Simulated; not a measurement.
# Sn, PBE with spin-orbit coupling: a self-consistent calculation at fixed positions

Program: an electronic-structure code (development build), plane waves with its own PAW datasets. The cell is a known structure type with other elements put in, at an estimated volume. It was generated, and needn't be a real material.

## Input

Lengths are in Å, energies in eV and positions fractional. Keys for the starting density, mixing and convergence are left out.

```yaml
crystal:
  lattice:
    - [0.0, 2.360813, 2.360813]
    - [2.360813, 0.0, 2.360813]
    - [2.360813, 2.360813, 0.0]
  atoms:
    - { symbol: Sn, position: [0.0, 0.0, 0.0] }
kpoints:
  mp_grid: { grid: [7, 7, 7], shift: [0.0, 0.0, 0.0] }
magnetization:
  noncollinear: true
  spin_orbit: true
scf:
  occupations: { method: fermi_dirac }
hamiltonian:
  pseudopotentials: { kind: paw_fr }
  xc: pbe
basis:
  ecutwfc: 420
```

## Result

- Free energy: -6026.2791 eV per cell, -6026.2791 eV per atom (its zero depends on the PAW datasets)
- Energy extrapolated to zero smearing: -6026.2705 eV per cell
- Valence electrons: 14
- k-points at the start of the run: 20
- Spin: spinor wavefunctions, with every site's spin moment under 0.01 μB

Electrons near each atom are the smooth valence density's integral over a sphere (radii in Å: Sn 1.40). The spheres may overlap, only waves up to 11 Å⁻¹ are summed, and the values aren't ionic charges.

| Atom | Electrons |
|---|---|
| Sn 1 | 12.15 |

Long-wave Fourier components of the smooth valence density, as its integral over the cell times exp(-iG·r), in electrons:

| h k l | d, Å | Re | Im |
|---|---|---|---|
| 0 0 1 | 2.726 | 7.43 | 0.00 |
| 0 1 0 | 2.726 | 7.43 | 0.00 |
| 1 0 0 | 2.726 | 7.43 | 0.00 |
| 1 1 1 | 2.726 | 7.43 | 0.00 |
| 0 1 1 | 2.361 | 6.39 | 0.00 |
| 1 0 1 | 2.361 | 6.39 | 0.00 |
| 1 1 0 | 2.361 | 6.39 | 0.00 |
| 0 1 -1 | 1.669 | 3.99 | 0.00 |
| 1 0 -1 | 1.669 | 3.99 | 0.00 |
| 1 1 2 | 1.669 | 3.99 | 0.00 |
| 1 2 1 | 1.669 | 3.99 | 0.00 |
| 1 -1 0 | 1.669 | 3.99 | 0.00 |
| 2 1 1 | 1.669 | 3.99 | 0.00 |
| 0 1 2 | 1.424 | 2.94 | 0.00 |

This state isn't known to be the ground state.
